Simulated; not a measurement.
# Hf2Si4, r2SCAN: a self-consistent calculation at fixed positions

Program: an electronic-structure code (development build), plane waves with its own PAW datasets. The cell is a known structure type with other elements put in, at an estimated volume, with no exact symmetry. It was generated, and needn't be a real material.

## Input

Lengths are in Å, energies in eV and positions fractional. Keys for the starting density, mixing and convergence are left out.

```yaml
crystal:
  lattice:
    - [3.74953676, 0.02741724, -0.00369642]
    - [1.82086049, -7.128236, 0.10310271]
    - [0.00366177, 0.05287836, -3.61403448]
  atoms:
    - { symbol: Hf, position: [0.110733, 0.799901, 0.744564] }
    - { symbol: Hf, position: [0.892818, 0.189599, 0.304557] }
    - { symbol: Si, position: [0.815234, 0.469905, 0.783613] }
    - { symbol: Si, position: [0.290686, 0.477407, 0.235142] }
    - { symbol: Si, position: [0.380565, 0.147022, 0.721851] }
    - { symbol: Si, position: [0.576043, 0.84596, 0.269096] }
kpoints:
  mp_grid: { grid: [5, 3, 5], shift: [0.5, 0.5, 0.5] }
magnetization:
  spin_polarized: false
scf:
  occupations: { method: fermi_dirac }
  lower_state_search: "off"
hamiltonian:
  pseudopotentials: { kind: paw }
  xc: r2scan
basis:
  ecutwfc: 500
```

## Result

- Free energy: -34023.8862 eV per cell, -5670.6477 eV per atom (its zero depends on the PAW datasets)
- Energy extrapolated to zero smearing: -34023.8571 eV per cell
- Valence electrons: 68
- k-points at the start of the run: 38
- Spin: not polarised

Electrons near each atom are the smooth valence density's integral over a sphere (radii in Å: Hf 1.40, Si 1.40). The spheres may overlap, only waves up to 11 Å⁻¹ are summed, and the values aren't ionic charges.

| Atom | Electrons |
|---|---|
| Hf 1 | 24.16 |
| Hf 2 | 24.41 |
| Si 3 | 3.53 |
| Si 4 | 3.48 |
| Si 5 | 3.72 |
| Si 6 | 3.58 |

Long-wave Fourier components of the smooth valence density, as the integral over the cell of the density times exp(-iG·r), in electrons:

| h k l | d, Å | Re | Im |
|---|---|---|---|
| 0 1 0 | 7.139 | 13.7 | -0.45 |
| 1 0 0 | 3.640 | 27.7 | -0.76 |
| 1 1 0 | 3.613 | 30.1 | 0.19 |
| 0 0 1 | 3.613 | -7.31 | 1.03 |
| 0 2 0 | 3.570 | -27.7 | -0.94 |
| 0 1 -1 | 3.262 | 28.1 | 5.84 |
| 0 1 1 | 3.186 | -34.0 | 4.45 |
| 1 -1 0 | 2.967 | -11.7 | 0.61 |
| 1 2 0 | 2.924 | -7.13 | -0.55 |
| 0 2 -1 | 2.577 | 22.5 | 5.32 |
| 1 0 1 | 2.576 | 14.3 | -1.85 |
| 1 1 -1 | 2.562 | 9.82 | 2.15 |
| 1 0 -1 | 2.553 | -22.8 | -3.72 |
| 1 1 1 | 2.547 | -19.4 | 2.40 |

This state isn't known to be the ground state.
